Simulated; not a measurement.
# Cr2N2, r2SCAN: a self-consistent calculation at fixed positions

Program: an electronic-structure code (development build), plane waves with its own PAW datasets. The cell is a known structure type with other elements put in, at an estimated volume. It was generated, and needn't be a real material.

## Input

Lengths are in Å, energies in eV and positions fractional. Keys for the starting density, mixing and convergence are left out.

```yaml
crystal:
  lattice:
    - [2.09301753, 2.09301753, 0.0]
    - [-2.09301753, 2.09301753, 0.0]
    - [0.0, 0.0, 4.18603506]
  atoms:
    - { symbol: Cr, position: [0.0, 0.0, 0.0], spin: 3.0 }
    - { symbol: Cr, position: [0.5, 0.5, 0.5], spin: 3.0 }
    - { symbol: "N", position: [0.0, 0.0, 0.5] }
    - { symbol: "N", position: [0.5, 0.5, 0.0] }
kpoints:
  mp_grid: { grid: [6, 6, 4], shift: [0.0, 0.0, 0.5] }
magnetization:
  spin_polarized: true
scf:
  occupations: { method: gaussian, width: 0.03 }
hamiltonian:
  pseudopotentials: { kind: paw }
  xc: r2scan
basis:
  ecutwfc: 500
```

## Result

- Free energy: -7538.3620 eV per cell, -1884.5905 eV per atom (its zero depends on the PAW datasets)
- Energy extrapolated to zero smearing: -7538.3620 eV per cell
- Valence electrons: 38
- k-points at the start of the run: 72 (the crystal's symmetry wasn't imposed)
- Spin: collinear
- Total spin moment of the cell: about 0.0 μB

Electrons near each atom are the smooth valence density's integral over a sphere (radii in Å: Cr 1.40, N 1.02). The spheres may overlap, only waves up to 11 Å⁻¹ are summed, and the values aren't ionic charges. The spin moments are the program's own, from other spheres that don't overlap.

| Atom | Electrons | Spin moment, μB |
|---|---|---|
| Cr 1 | 13.87 | -2.35 |
| Cr 2 | 13.87 | 2.35 |
| N 3 | 5.05 | 0.03 |
| N 4 | 5.05 | -0.03 |

Long-wave Fourier components of the smooth valence density, as its integral over the cell times exp(-iG·r), in electrons:

| h k l | d, Å | Re | Im |
|---|---|---|---|
| 0 1 1 | 2.417 | 10.3 | 0.00 |
| 0 1 -1 | 2.417 | 10.3 | 0.00 |
| 1 0 1 | 2.417 | 10.3 | 0.00 |
| 1 0 -1 | 2.417 | 10.3 | 0.00 |
| 0 0 2 | 2.093 | 18.4 | 0.00 |
| 1 1 0 | 2.093 | 18.4 | 0.00 |
| 1 -1 0 | 2.093 | 18.4 | 0.00 |
| 0 2 0 | 1.480 | 10.8 | 0.00 |
| 1 1 2 | 1.480 | 10.8 | 0.00 |
| 1 1 -2 | 1.480 | 10.8 | 0.00 |
| 1 -1 2 | 1.480 | 10.8 | 0.00 |
| 1 -1 -2 | 1.480 | 10.8 | 0.00 |
| 2 0 0 | 1.480 | 10.8 | 0.00 |
| 0 1 3 | 1.262 | 5.32 | 0.00 |

This state isn't known to be the ground state.
